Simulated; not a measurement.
# In2F6, PBE0: a self-consistent calculation at fixed positions

Program: an electronic-structure code (development build), plane waves with its own PAW datasets. The cell is strained, with displaced atoms. It was generated, and needn't be a real material.

## Input

Lengths are in Å, energies in eV and positions fractional. Keys for the starting density, mixing and convergence are left out.

```yaml
crystal:
  lattice:
    - [5.430091, -0.027029, -0.048485]
    - [-2.738454, 4.77882, 0.04357]
    - [-2.765797, 1.621719, 4.86162]
  atoms:
    - { symbol: In, position: [0.988526, 0.970343, 0.023963] }
    - { symbol: In, position: [0.503854, 0.495052, 0.555152] }
    - { symbol: F, position: [0.87329, 0.745712, 0.748516] }
    - { symbol: F, position: [0.304016, 0.420891, 0.760214] }
    - { symbol: F, position: [0.670031, 0.132848, 0.763102] }
    - { symbol: F, position: [0.122545, 0.213311, 0.277724] }
    - { symbol: F, position: [0.747009, 0.626867, 0.274078] }
    - { symbol: F, position: [0.370713, 0.851245, 0.267626] }
kpoints:
  mp_grid: { grid: [3, 3, 2], shift: [0, 0, 0] }
magnetization:
  spin_polarized: false
scf:
  occupations: { method: gaussian, width: 0.167 }
hamiltonian:
  pseudopotentials: { kind: paw }
  xc: pbe0
basis:
  ecutwfc: 420
```

## Result

The hybrid ran on the mesh above. Its free energy and density were then corrected to a 4×4×4 mesh, by adding the change that a PBE run showed between the two meshes.

- Free energy: -16053.8517 eV per cell, -2006.7315 eV per atom (its zero depends on the PAW datasets)
- Valence electrons: 68
- k-points at the start of the run: 10
- Spin: not polarised

Electrons near each atom are the smooth valence density's integral over a sphere (radii in Å: In 1.40, F 0.96). The spheres may overlap, only waves up to 11 Å⁻¹ are summed, and the values aren't ionic charges.

| Atom | Electrons |
|---|---|
| In 1 | 11.55 |
| In 2 | 12.09 |
| F 3 | 6.80 |
| F 4 | 6.86 |
| F 5 | 6.79 |
| F 6 | 6.73 |
| F 7 | 6.76 |
| F 8 | 6.77 |

Long-wave Fourier components of the smooth valence density, as its integral over the cell times exp(-iG·r), in electrons:

| h k l | d, Å | Re | Im |
|---|---|---|---|
| 0 0 1 | 4.830 | -1.50 | 1.95 |
| 1 -1 -1 | 4.529 | 0.51 | -1.30 |
| 0 1 0 | 4.516 | -0.90 | 3.58 |
| 1 0 0 | 4.454 | -0.68 | 2.36 |
| 0 1 1 | 3.996 | 22.1 | -5.51 |
| 1 0 -1 | 3.962 | 23.0 | 5.90 |
| 1 -1 0 | 3.930 | 24.1 | -0.49 |
| 1 -1 -2 | 2.905 | 8.34 | 3.79 |
| 0 1 -1 | 2.873 | 9.39 | 6.34 |
| 1 0 1 | 2.853 | 7.48 | -3.50 |
| 1 -2 -1 | 2.754 | -2.59 | 2.99 |
| 1 1 0 | 2.730 | 5.27 | 2.16 |
| 2 -1 -1 | 2.715 | -4.11 | 5.00 |
| 0 1 2 | 2.485 | 2.56 | 1.52 |

This state isn't known to be the ground state.
